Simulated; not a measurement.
# Ag6Sb2S6, r2SCAN: a self-consistent calculation at fixed positions

Program: an electronic-structure code (development build), plane waves with its own PAW datasets. The cell is strained, with displaced atoms. It was generated, and needn't be a real material.

## Input

Lengths are in Å, energies in eV and positions fractional. Keys for the starting density, mixing and convergence are left out.

```yaml
crystal:
  lattice:
    - [5.546321, 3.152049, 2.937218]
    - [-5.496286, 3.141682, 2.853564]
    - [0.016039, -6.361516, 2.969702]
  atoms:
    - { symbol: Ag, position: [0.471168, 0.278037, 0.917595] }
    - { symbol: Ag, position: [0.91396, 0.470425, 0.266754] }
    - { symbol: Ag, position: [0.275752, 0.916298, 0.469833] }
    - { symbol: Ag, position: [0.425455, 0.773634, 0.967116] }
    - { symbol: Ag, position: [0.776374, 0.965681, 0.414284] }
    - { symbol: Ag, position: [0.956769, 0.409773, 0.775502] }
    - { symbol: Sb, position: [0.988471, 0.999478, 0.004485] }
    - { symbol: Sb, position: [0.50804, 0.497748, 0.501543] }
    - { symbol: S, position: [0.580639, 0.239529, 0.24679] }
    - { symbol: S, position: [0.250334, 0.581041, 0.229571] }
    - { symbol: S, position: [0.234083, 0.26503, 0.573626] }
    - { symbol: S, position: [0.753645, 0.733057, 0.075625] }
    - { symbol: S, position: [0.740121, 0.079664, 0.753052] }
    - { symbol: S, position: [0.059213, 0.752429, 0.738402] }
kpoints:
  mp_grid: { grid: [3, 3, 3], shift: [0.0, 0.0, 0.5] }
magnetization:
  spin_polarized: false
scf:
  occupations: { method: methfessel_paxton, width: 0.035 }
  lower_state_search: "off"
hamiltonian:
  pseudopotentials: { kind: paw }
  xc: r2scan
basis:
  ecutwfc: 500
```

## Result

- Free energy: -64059.2738 eV per cell, -4575.6624 eV per atom (its zero depends on the PAW datasets)
- Energy extrapolated to zero smearing: -64059.2738 eV per cell
- Valence electrons: 180
- k-points at the start of the run: 14
- Spin: not polarised

Electrons near each atom are the smooth valence density's integral over a sphere (radii in Å: Ag 1.40, Sb 1.40, S 1.32). The spheres may overlap, only waves up to 11 Å⁻¹ are summed, and the values aren't ionic charges.

| Atom | Electrons |
|---|---|
| Ag 1 | 18.03 |
| Ag 2 | 18.08 |
| Ag 3 | 18.01 |
| Ag 4 | 18.01 |
| Ag 5 | 18.03 |
| Ag 6 | 18.11 |
| Sb 7 | 13.11 |
| Sb 8 | 13.02 |
| S 9 | 5.44 |
| S 10 | 5.36 |
| S 11 | 5.38 |
| S 12 | 5.47 |
| S 13 | 5.45 |
| S 14 | 5.37 |

Long-wave Fourier components of the smooth valence density, as its integral over the cell times exp(-iG·r), in electrons:

| h k l | d, Å | Re | Im |
|---|---|---|---|
| 0 0 1 | 6.492 | 1.50 | -0.43 |
| 1 0 0 | 6.474 | -0.29 | 4.78 |
| 0 1 0 | 6.386 | -0.79 | -0.11 |
| 1 -1 0 | 5.521 | -14.7 | -0.28 |
| 1 0 -1 | 5.502 | -14.8 | 2.69 |
| 0 1 -1 | 5.492 | -17.7 | -0.08 |
| 1 -1 1 | 4.226 | -0.56 | 1.36 |
| 1 -1 -1 | 4.186 | -0.26 | 1.62 |
| 1 1 -1 | 4.151 | -1.55 | -0.46 |
| 1 0 1 | 4.012 | 6.31 | -3.60 |
| 0 1 1 | 3.973 | 7.00 | -5.30 |
| 1 1 0 | 3.954 | 8.16 | -5.64 |
| 2 -1 0 | 3.356 | -35.4 | 13.6 |
| 0 1 -2 | 3.348 | 36.4 | 13.1 |

This state isn't known to be the ground state.
